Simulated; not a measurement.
# SmO6Ba2Re, r2SCAN: a self-consistent calculation at fixed positions

Program: an electronic-structure code (development build), plane waves with its own PAW datasets. The cell is strained, with displaced atoms. It was generated, and needn't be a real material.

## Input

Lengths are in Å, energies in eV and positions fractional. Keys for the starting density, mixing and convergence are left out.

```yaml
crystal:
  lattice:
    - [-0.052401, 4.336077, 4.226647]
    - [4.295571, -0.02434, 4.198586]
    - [4.313828, 4.326273, -0.042597]
  atoms:
    - { symbol: Sm, position: [0.50347, 0.506319, 0.489976] }
    - { symbol: O, position: [0.755288, 0.254363, 0.242824] }
    - { symbol: O, position: [0.250151, 0.761469, 0.240894] }
    - { symbol: O, position: [0.249048, 0.743446, 0.748888] }
    - { symbol: O, position: [0.756201, 0.24852, 0.749084] }
    - { symbol: O, position: [0.247813, 0.256791, 0.746163] }
    - { symbol: O, position: [0.754261, 0.745596, 0.246158] }
    - { symbol: Ba, position: [0.253857, 0.247241, 0.245232] }
    - { symbol: Ba, position: [0.756106, 0.746365, 0.747367] }
    - { symbol: Re, position: [0.999201, 0.003072, 0.003764] }
kpoints:
  mp_grid: { grid: [4, 4, 4], shift: [0.0, 0.5, 0.5] }
magnetization:
  spin_polarized: false
scf:
  occupations: { method: gaussian, width: 0.0139 }
  lower_state_search: standard
hamiltonian:
  pseudopotentials: { kind: paw }
  xc: r2scan
basis:
  ecutwfc: 500
```

## Result

- Free energy: -34484.4472 eV per cell, -3448.4447 eV per atom (its zero depends on the PAW datasets)
- Energy extrapolated to zero smearing: -34484.4468 eV per cell
- Valence electrons: 87
- k-points at the start of the run: 32
- Spin: not polarised

Electrons near each atom are the smooth valence density's integral over a sphere (radii in Å: Sm 1.40, O 0.95, Ba 1.40, Re 1.40). The spheres may overlap, only waves up to 11 Å⁻¹ are summed, and the values aren't ionic charges.

| Atom | Electrons |
|---|---|
| Sm 1 | 14.21 |
| O 2 | 5.66 |
| O 3 | 5.66 |
| O 4 | 5.65 |
| O 5 | 5.64 |
| O 6 | 5.67 |
| O 7 | 5.69 |
| Ba 8 | 7.31 |
| Ba 9 | 7.31 |
| Re 10 | 13.35 |

Long-wave Fourier components of the smooth valence density, as its integral over the cell times exp(-iG·r), in electrons:

| h k l | d, Å | Re | Im |
|---|---|---|---|
| 1 0 0 | 5.002 | 0.01 | 0.30 |
| 0 0 1 | 4.988 | -0.14 | -0.98 |
| 0 1 0 | 4.958 | -1.09 | 0.25 |
| 1 1 1 | 4.921 | -1.40 | -0.44 |
| 1 0 1 | 4.343 | 21.6 | 0.56 |
| 0 1 1 | 4.330 | 21.6 | -0.86 |
| 1 1 0 | 4.234 | 21.5 | -1.19 |
| 1 -1 0 | 3.079 | 15.0 | 0.09 |
| 1 1 2 | 3.054 | 14.8 | 0.10 |
| 1 0 -1 | 3.053 | 14.8 | -0.72 |
| 0 1 -1 | 3.037 | 14.7 | -0.20 |
| 2 1 1 | 3.026 | 14.6 | -0.20 |
| 1 2 1 | 3.002 | 14.4 | -1.30 |
| 1 -1 -1 | 2.623 | 0.10 | 0.68 |

This state isn't known to be the ground state.
